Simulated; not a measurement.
# SeTl2, a composed functional: a self-consistent calculation at fixed positions

Program: an electronic-structure code (development build), plane waves with its own PAW datasets. The cell is a known structure type with other elements put in, then strained and with its atoms displaced. It was generated, and needn't be a real material.

## Input

Lengths are in Å, energies in eV and positions fractional. Keys for the starting density, mixing and convergence are left out.

```yaml
crystal:
  lattice:
    - [0.04761, 3.597317, 3.561612]
    - [3.656787, 0.07719, 3.532033]
    - [3.643146, 3.554095, 0.090831]
  atoms:
    - { symbol: Se, position: [0.948931, 0.047247, 0.022899] }
    - { symbol: Tl, position: [0.213778, 0.322414, 0.22803] }
    - { symbol: Tl, position: [0.771972, 0.704112, 0.757589] }
kpoints:
  mp_grid: { grid: [5, 5, 5], shift: [0.5, 0.0, 0.0] }
magnetization:
  spin_polarized: false
scf:
  occupations: { method: gaussian, width: 0.023 }
  lower_state_search: "off"
hamiltonian:
  pseudopotentials: { kind: paw }
  xc: { exchange: r2scan, correlation: pbe }
basis:
  ecutwfc: 500
```

## Result

- Free energy: -28391.4433 eV per cell, -9463.8144 eV per atom (its zero depends on the PAW datasets)
- Energy extrapolated to zero smearing: -28391.4433 eV per cell
- Valence electrons: 42
- k-points at the start of the run: 63
- Spin: not polarised

Electrons near each atom are the smooth valence density's integral over a sphere (radii in Å: Se 1.40, Tl 1.40). The spheres may overlap, only waves up to 11 Å⁻¹ are summed, and the values aren't ionic charges.

| Atom | Electrons |
|---|---|
| Se 1 | 15.06 |
| Tl 2 | 11.27 |
| Tl 3 | 11.28 |

Long-wave Fourier components of the smooth valence density, as its integral over the cell times exp(-iG·r), in electrons:

| h k l | d, Å | Re | Im |
|---|---|---|---|
| 1 1 1 | 4.187 | 14.6 | -1.55 |
| 1 0 0 | 4.114 | 15.5 | 4.24 |
| 0 1 0 | 4.066 | 5.93 | -3.24 |
| 0 0 1 | 4.045 | 14.4 | -1.77 |
| 0 1 1 | 3.626 | -4.86 | -4.52 |
| 1 0 1 | 3.535 | -3.68 | 0.70 |
| 1 1 0 | 3.499 | -3.81 | 0.90 |
| 1 1 2 | 2.543 | 20.7 | -1.94 |
| 1 2 1 | 2.539 | 18.9 | -4.72 |
| 2 1 1 | 2.531 | 20.7 | 2.50 |
| 1 -1 0 | 2.520 | 17.3 | 6.80 |
| 1 0 -1 | 2.497 | 19.6 | 4.26 |
| 0 1 -1 | 2.446 | 18.8 | -2.69 |
| 1 2 2 | 2.197 | 3.82 | -4.40 |

This state isn't known to be the ground state.
